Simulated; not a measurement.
# NiIr, LDA: a self-consistent calculation at fixed positions

Program: an electronic-structure code (development build), plane waves with its own PAW datasets. The cell is a known structure type with other elements put in, at an estimated volume. It was generated, and needn't be a real material.

## Input

Lengths are in Å, energies in eV and positions fractional. Keys for the starting density, mixing and convergence are left out.

```yaml
crystal:
  lattice:
    - [0.0, 2.28842569, 2.28842569]
    - [2.28842569, 0.0, 2.28842569]
    - [2.28842569, 2.28842569, 0.0]
  atoms:
    - { symbol: Ni, position: [0.0, 0.0, 0.0], spin: 2, spin_axis: [1.0, 0.0, 0.0] }
    - { symbol: Ir, position: [0.5, 0.5, 0.5], spin: 1, spin_axis: [1.0, 0.0, 0.0] }
kpoints:
  mp_grid: { grid: [7, 7, 7], shift: [0.0, 0.0, 0.0] }
magnetization:
  noncollinear: true
  spin_orbit: false
  spin_spiral: { q: [0.302, -0.156, -0.013] }
scf:
  occupations: { method: fermi_dirac }
hamiltonian:
  pseudopotentials: { kind: paw }
  xc: lda
basis:
  ecutwfc: 420
```

## Result

- Free energy: -17434.4817 eV per cell, -8717.2408 eV per atom (its zero depends on the PAW datasets)
- Energy extrapolated to zero smearing: -17434.4297 eV per cell
- Valence electrons: 35
- k-points at the start of the run: 172
- Spin: spinor wavefunctions, with every site's spin moment under 0.01 μB

Electrons near each atom are the smooth valence density's integral over a sphere (radii in Å: Ni 1.38, Ir 1.40). The spheres may overlap, only waves up to 11 Å⁻¹ are summed, and the values aren't ionic charges.

| Atom | Electrons |
|---|---|
| Ni 1 | 18.98 |
| Ir 2 | 16.39 |

Long-wave Fourier components of the smooth valence density, as its integral over the cell times exp(-iG·r), in electrons:

| h k l | d, Å | Re | Im |
|---|---|---|---|
| 0 0 1 | 2.642 | 4.05 | 0.00 |
| 0 1 0 | 2.642 | 4.05 | 0.00 |
| 1 0 0 | 2.642 | 4.05 | 0.00 |
| 1 1 1 | 2.642 | 4.05 | 0.00 |
| 0 1 1 | 2.288 | 18.7 | 0.00 |
| 1 0 1 | 2.288 | 18.7 | 0.00 |
| 1 1 0 | 2.288 | 18.7 | 0.00 |
| 0 1 -1 | 1.618 | 12.1 | 0.00 |
| 1 0 -1 | 1.618 | 12.1 | 0.00 |
| 1 1 2 | 1.618 | 12.1 | 0.00 |
| 1 2 1 | 1.618 | 12.1 | 0.00 |
| 1 -1 0 | 1.618 | 12.1 | 0.00 |
| 2 1 1 | 1.618 | 12.1 | 0.00 |
| 0 1 2 | 1.380 | 4.76 | 0.00 |

This state isn't known to be the ground state.
